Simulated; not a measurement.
# Ni3Se4, BLYP: a self-consistent calculation at fixed positions

Program: an electronic-structure code (development build), plane waves with its own PAW datasets. The cell is strained, with displaced atoms. It was generated, and needn't be a real material.

## Input

Lengths are in Å, energies in eV and positions fractional. Keys for the starting density, mixing and convergence are left out.

```yaml
crystal:
  lattice:
    - [-0.011115, 3.648284, -0.003965]
    - [6.231673, -0.018939, -0.001013]
    - [-3.115948, 1.839299, -5.257175]
  atoms:
    - { symbol: Ni, position: [0.051019, 0.031971, 0.007479] }
    - { symbol: Ni, position: [0.259846, 0.705616, 0.490224] }
    - { symbol: Ni, position: [0.769933, 0.247641, 0.471904] }
    - { symbol: Se, position: [0.085553, 0.256696, 0.76931] }
    - { symbol: Se, position: [0.826467, 0.772623, 0.189278] }
    - { symbol: Se, position: [0.639032, 0.757186, 0.80636] }
    - { symbol: Se, position: [0.426707, 0.280491, 0.225668] }
kpoints:
  mp_grid: { grid: [5, 4, 4], shift: [0.5, 0.0, 0.5] }
magnetization:
  spin_polarized: false
scf:
  occupations: { method: methfessel_paxton, width: 0.0251 }
  lower_state_search: "off"
hamiltonian:
  pseudopotentials: { kind: paw }
  xc: blyp
basis:
  ecutwfc: 420
```

## Result

- Free energy: -39465.1407 eV per cell, -5637.8772 eV per atom (its zero depends on the PAW datasets)
- Energy extrapolated to zero smearing: -39465.1408 eV per cell
- Valence electrons: 118
- k-points at the start of the run: 40
- Spin: not polarised

Electrons near each atom are the smooth valence density's integral over a sphere (radii in Å: Ni 1.38, Se 1.40). The spheres may overlap, only waves up to 11 Å⁻¹ are summed, and the values aren't ionic charges.

| Atom | Electrons |
|---|---|
| Ni 1 | 18.13 |
| Ni 2 | 17.51 |
| Ni 3 | 17.66 |
| Se 4 | 14.93 |
| Se 5 | 14.97 |
| Se 6 | 15.15 |
| Se 7 | 15.31 |

Long-wave Fourier components of the smooth valence density, as its integral over the cell times exp(-iG·r), in electrons:

| h k l | d, Å | Re | Im |
|---|---|---|---|
| 0 1 0 | 5.363 | 11.1 | -3.79 |
| 0 1 -1 | 5.358 | 22.6 | 3.06 |
| 0 0 1 | 5.256 | -2.26 | -4.41 |
| 1 0 1 | 3.449 | 15.3 | 8.58 |
| 1 0 0 | 3.444 | 12.0 | 3.49 |
| 1 -1 1 | 3.157 | 20.4 | -8.06 |
| 1 1 0 | 3.140 | 12.5 | -4.27 |
| 0 2 -1 | 3.116 | 23.0 | 3.33 |
| 0 1 1 | 3.056 | 15.7 | 2.68 |
| 0 1 -2 | 3.053 | 8.08 | 4.14 |
| 1 -1 2 | 2.708 | -47.0 | -8.84 |
| 1 -1 0 | 2.705 | 15.8 | 8.96 |
| 1 1 1 | 2.699 | 7.94 | -13.7 |
| 1 1 -1 | 2.693 | -49.6 | -0.95 |

This state isn't known to be the ground state.
